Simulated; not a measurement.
# H4O4Pb4Br4, r2SCAN: a self-consistent calculation at fixed positions

Program: an electronic-structure code (development build), plane waves with its own PAW datasets. The cell matches entry 1521754 of the Crystallography Open Database, at 1.025 times its volume per atom.

## Input

Lengths are in Å, energies in eV and positions fractional. Keys for the starting density, mixing and convergence are left out.

```yaml
crystal:
  lattice:
    - [7.45165668, 0.0, 0.0]
    - [0.0, 4.12182836, 0.0]
    - [0.0, 0.0, 10.10382334]
  atoms:
    - { symbol: H, position: [0.2985, 0.25, 0.3863] }
    - { symbol: H, position: [0.2015, 0.75, 0.8863] }
    - { symbol: H, position: [0.7985, 0.25, 0.1137] }
    - { symbol: H, position: [0.7015, 0.75, 0.6137] }
    - { symbol: O, position: [0.379, 0.25, 0.4617] }
    - { symbol: O, position: [0.121, 0.75, 0.9617] }
    - { symbol: O, position: [0.879, 0.25, 0.0383] }
    - { symbol: O, position: [0.621, 0.75, 0.5383] }
    - { symbol: Pb, position: [0.1941, 0.25, 0.0832] }
    - { symbol: Pb, position: [0.3059, 0.75, 0.5832] }
    - { symbol: Pb, position: [0.6941, 0.25, 0.4168] }
    - { symbol: Pb, position: [0.8059, 0.75, 0.9168] }
    - { symbol: Br, position: [0.0536, 0.75, 0.32] }
    - { symbol: Br, position: [0.4464, 0.25, 0.82] }
    - { symbol: Br, position: [0.5536, 0.75, 0.18] }
    - { symbol: Br, position: [0.9464, 0.25, 0.68] }
kpoints:
  mp_grid: { grid: [3, 5, 2], shift: [0.0, 0.5, 0.0] }
magnetization:
  spin_polarized: false
scf:
  occupations: { method: fermi_dirac }
  lower_state_search: "off"
hamiltonian:
  pseudopotentials: { kind: paw }
  xc: r2scan
basis:
  ecutwfc: 500
```

## Result

- Free energy: -61201.4214 eV per cell, -3825.0888 eV per atom (its zero depends on the PAW datasets)
- Energy extrapolated to zero smearing: -61201.4214 eV per cell
- Valence electrons: 112
- k-points at the start of the run: 12
- Spin: not polarised

Electrons near each atom are the smooth valence density's integral over a sphere (radii in Å: H 0.66, O 0.95, Pb 1.40, Br 1.40). The spheres may overlap, only waves up to 11 Å⁻¹ are summed, and the values aren't ionic charges.

| Atom | Electrons |
|---|---|
| H 1 | 1.05 |
| H 2 | 1.05 |
| H 3 | 1.05 |
| H 4 | 1.05 |
| O 5 | 5.84 |
| O 6 | 5.84 |
| O 7 | 5.84 |
| O 8 | 5.84 |
| Pb 9 | 11.78 |
| Pb 10 | 11.78 |
| Pb 11 | 11.78 |
| Pb 12 | 11.78 |
| Br 13 | 6.08 |
| Br 14 | 6.08 |
| Br 15 | 6.08 |
| Br 16 | 6.08 |

Long-wave Fourier components of the smooth valence density, as its integral over the cell times exp(-iG·r), in electrons:

| h k l | d, Å | Re | Im |
|---|---|---|---|
| 1 0 1 | 5.997 | 21.1 | 0.00 |
| 1 0 -1 | 5.997 | 21.1 | 0.00 |
| 0 0 2 | 5.052 | 28.1 | 0.00 |
| 1 0 2 | 4.181 | -17.7 | 0.00 |
| 1 0 -2 | 4.181 | 17.7 | 0.00 |
| 0 1 1 | 3.817 | -9.76 | 0.00 |
| 0 1 -1 | 3.817 | 9.76 | 0.00 |
| 2 0 0 | 3.726 | -15.9 | 0.00 |
| 2 0 1 | 3.496 | -13.7 | 0.00 |
| 2 0 -1 | 3.496 | 13.7 | 0.00 |
| 1 1 1 | 3.397 | -14.5 | 0.00 |
| 1 1 -1 | 3.397 | -14.5 | 0.00 |
| 1 -1 1 | 3.397 | 14.5 | 0.00 |
| 1 -1 -1 | 3.397 | 14.5 | 0.00 |

This state isn't known to be the ground state.
